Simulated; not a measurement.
# CuGdO2, a composed functional: a self-consistent calculation at fixed positions

Program: an electronic-structure code (development build), plane waves with its own PAW datasets. The cell is a known structure type with other elements put in, at an estimated volume. It was generated, and needn't be a real material.

## Input

Lengths are in Å, energies in eV and positions fractional. Keys for the starting density, mixing and convergence are left out.

```yaml
crystal:
  lattice:
    - [1.777234, 3.078257, 0.0]
    - [-1.777234, 3.078257, 0.0]
    - [0.0, -2.052172, 5.571604]
  atoms:
    - { symbol: Cu, position: [0.0, 0.0, 0.0], spin: 1.0 }
    - { symbol: Gd, position: [0.5, 0.5, 0.5], spin: 7.0 }
    - { symbol: O, position: [0.108, 0.108, 0.324], spin: 0.0 }
    - { symbol: O, position: [0.892, 0.892, 0.676], spin: 0.0 }
kpoints:
  mp_grid: { grid: [4, 4, 2], shift: [0, 0, 0] }
magnetization:
  spin_polarized: true
scf:
  occupations: { method: fermi_dirac, width: 0.0216 }
hamiltonian:
  pseudopotentials: { kind: paw }
  xc: { preset: r2scan0, exx: 0.396 }
basis:
  ecutwfc: 500
```

## Result

The hybrid ran on the mesh above. Its free energy and density were then corrected to a 6×6×3 mesh, by adding the change that an r2SCAN run showed between the two meshes.

- Free energy: -17111.9478 eV per cell, -4277.9869 eV per atom (its zero depends on the PAW datasets)
- Valence electrons: 49
- k-points at the start of the run: 14
- Spin: collinear
- Total spin moment of the cell: about 7.0 μB

Electrons near each atom are the smooth valence density's integral over a sphere (radii in Å: Cu 1.40, Gd 1.40, O 0.95). The spheres may overlap, only waves up to 11 Å⁻¹ are summed, and the values aren't ionic charges. The spin moments are the program's own, from other spheres that don't overlap.

| Atom | Electrons | Spin moment, μB |
|---|---|---|
| Cu 1 | 19.21 | 0.00 |
| Gd 2 | 15.80 | 6.90 |
| O 3 | 5.85 | -0.02 |
| O 4 | 5.85 | -0.02 |

Long-wave Fourier components of the smooth valence density, as its integral over the cell times exp(-iG·r), in electrons:

| h k l | d, Å | Re | Im |
|---|---|---|---|
| 0 0 1 | 5.572 | -2.48 | 0.00 |
| 0 1 0 | 3.027 | 11.4 | 0.00 |
| 1 0 0 | 3.027 | 11.4 | 0.00 |
| 1 1 -1 | 3.027 | 11.4 | 0.00 |
| 0 1 -1 | 2.889 | 26.3 | 0.00 |
| 1 1 0 | 2.889 | 26.3 | 0.00 |
| 1 0 -1 | 2.889 | 26.3 | 0.00 |
| 0 0 2 | 2.786 | 18.8 | 0.00 |
| 0 1 1 | 2.478 | 14.8 | 0.00 |
| 1 0 1 | 2.478 | 14.8 | 0.00 |
| 1 1 -2 | 2.478 | 14.8 | 0.00 |
| 0 1 -2 | 2.264 | -2.26 | 0.00 |
| 1 1 1 | 2.264 | -2.26 | 0.00 |
| 1 0 -2 | 2.264 | -2.26 | 0.00 |

This state isn't known to be the ground state.
